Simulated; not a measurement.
# Tb2Mn2Si2, revPBE: a self-consistent calculation at fixed positions

Program: an electronic-structure code (development build), plane waves with its own PAW datasets. The cell is strained, with displaced atoms. It was generated, and needn't be a real material.

## Input

Lengths are in Å, energies in eV and positions fractional. Keys for the starting density, mixing and convergence are left out.

```yaml
crystal:
  lattice:
    - [4.130283, -0.004083, -0.041348]
    - [-0.004083, 4.098695, -0.226025]
    - [-0.073595, -0.402299, 6.991095]
  atoms:
    - { symbol: Tb, position: [0.991907, 0.500808, 0.657378] }
    - { symbol: Tb, position: [0.504112, 0.003695, 0.335222] }
    - { symbol: Mn, position: [0.985701, 0.017955, 0.002981] }
    - { symbol: Mn, position: [0.497995, 0.489025, 0.001336] }
    - { symbol: Si, position: [0.993881, 0.492694, 0.216499] }
    - { symbol: Si, position: [0.510135, 0.992241, 0.779826] }
kpoints:
  mp_grid: { grid: [4, 5, 3], shift: [0.0, 0.0, 0.0] }
magnetization:
  spin_polarized: false
scf:
  occupations: { method: fermi_dirac, width: 0.1031 }
  lower_state_search: "off"
hamiltonian:
  pseudopotentials: { kind: paw }
  xc: revpbe
basis:
  ecutwfc: 420
```

## Result

- Free energy: -28975.1884 eV per cell, -4829.1981 eV per atom (its zero depends on the PAW datasets)
- Energy extrapolated to zero smearing: -28974.2640 eV per cell
- Valence electrons: 76
- k-points at the start of the run: 31
- Spin: not polarised

Electrons near each atom are the smooth valence density's integral over a sphere (radii in Å: Tb 1.40, Mn 1.40, Si 1.40). The spheres may overlap, only waves up to 11 Å⁻¹ are summed, and the values aren't ionic charges.

| Atom | Electrons |
|---|---|
| Tb 1 | 16.89 |
| Tb 2 | 16.90 |
| Mn 3 | 14.51 |
| Mn 4 | 14.48 |
| Si 5 | 3.50 |
| Si 6 | 3.43 |

Long-wave Fourier components of the smooth valence density, as its integral over the cell times exp(-iG·r), in electrons:

| h k l | d, Å | Re | Im |
|---|---|---|---|
| 0 0 1 | 6.957 | 11.1 | -0.79 |
| 1 0 0 | 4.130 | -0.06 | 2.27 |
| 0 1 0 | 4.079 | -0.05 | -2.43 |
| 0 1 -1 | 3.705 | 0.98 | 17.3 |
| 1 0 -1 | 3.584 | -0.22 | -18.5 |
| 1 0 1 | 3.519 | -0.80 | 19.1 |
| 0 0 2 | 3.479 | 8.25 | -1.22 |
| 0 1 1 | 3.358 | -0.06 | -20.6 |
| 1 -1 0 | 2.907 | -4.51 | 1.02 |
| 1 1 0 | 2.897 | -4.27 | 0.56 |
| 0 1 -2 | 2.807 | -1.17 | -22.0 |
| 1 1 -1 | 2.768 | 30.2 | 0.58 |
| 1 -1 1 | 2.747 | 31.1 | 1.79 |
| 1 0 -2 | 2.688 | 0.59 | 20.1 |

This state isn't known to be the ground state.
